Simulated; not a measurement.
# TbAs, PBE: a self-consistent calculation at fixed positions

Program: an electronic-structure code (development build), plane waves with its own PAW datasets. The cell is a known structure type with other elements put in, then strained and with its atoms displaced. It was generated, and needn't be a real material.

## Input

Lengths are in Å, energies in eV and positions fractional. Keys for the starting density, mixing and convergence are left out.

```yaml
crystal:
  lattice:
    - [-0.010316, 3.007273, 2.96318]
    - [2.977739, -0.015221, 2.968085]
    - [2.921077, 2.955515, 0.041442]
  atoms:
    - { symbol: Tb, position: [0.98614, 0.040843, 0.018481] }
    - { symbol: As, position: [0.520303, 0.511512, 0.498506] }
kpoints:
  mp_grid: { grid: [5, 5, 5], shift: [0.0, 0.5, 0.0] }
magnetization:
  spin_polarized: false
scf:
  occupations: { method: fermi_dirac }
  lower_state_search: "off"
hamiltonian:
  pseudopotentials: { kind: paw }
  xc: pbe
basis:
  ecutwfc: 420
```

## Result

- Free energy: -14797.5006 eV per cell, -7398.7503 eV per atom (its zero depends on the PAW datasets)
- Energy extrapolated to zero smearing: -14797.0901 eV per cell
- Valence electrons: 34
- k-points at the start of the run: 63
- Spin: not polarised

Electrons near each atom are the smooth valence density's integral over a sphere (radii in Å: Tb 1.40, As 1.40). The spheres may overlap, only waves up to 11 Å⁻¹ are summed, and the values aren't ionic charges.

| Atom | Electrons |
|---|---|
| Tb 1 | 16.82 |
| As 2 | 14.16 |

Long-wave Fourier components of the smooth valence density, as its integral over the cell times exp(-iG·r), in electrons:

| h k l | d, Å | Re | Im |
|---|---|---|---|
| 0 1 0 | 3.450 | 1.38 | -2.46 |
| 1 0 0 | 3.442 | 1.81 | 2.53 |
| 1 1 1 | 3.427 | 1.44 | -1.52 |
| 0 0 1 | 3.363 | 1.65 | -1.57 |
| 1 0 1 | 2.988 | 21.6 | -1.53 |
| 0 1 1 | 2.954 | 20.6 | -4.79 |
| 1 1 0 | 2.945 | 21.0 | -3.91 |
| 1 -1 0 | 2.125 | 15.4 | 2.39 |
| 2 1 1 | 2.111 | 15.2 | -3.98 |
| 1 2 1 | 2.102 | 14.3 | -6.19 |
| 0 1 -1 | 2.084 | 15.5 | -1.75 |
| 1 1 2 | 2.077 | 14.7 | -4.50 |
| 1 0 -1 | 2.069 | 15.2 | 0.62 |
| 2 0 1 | 1.813 | 0.52 | 1.96 |

This state isn't known to be the ground state.
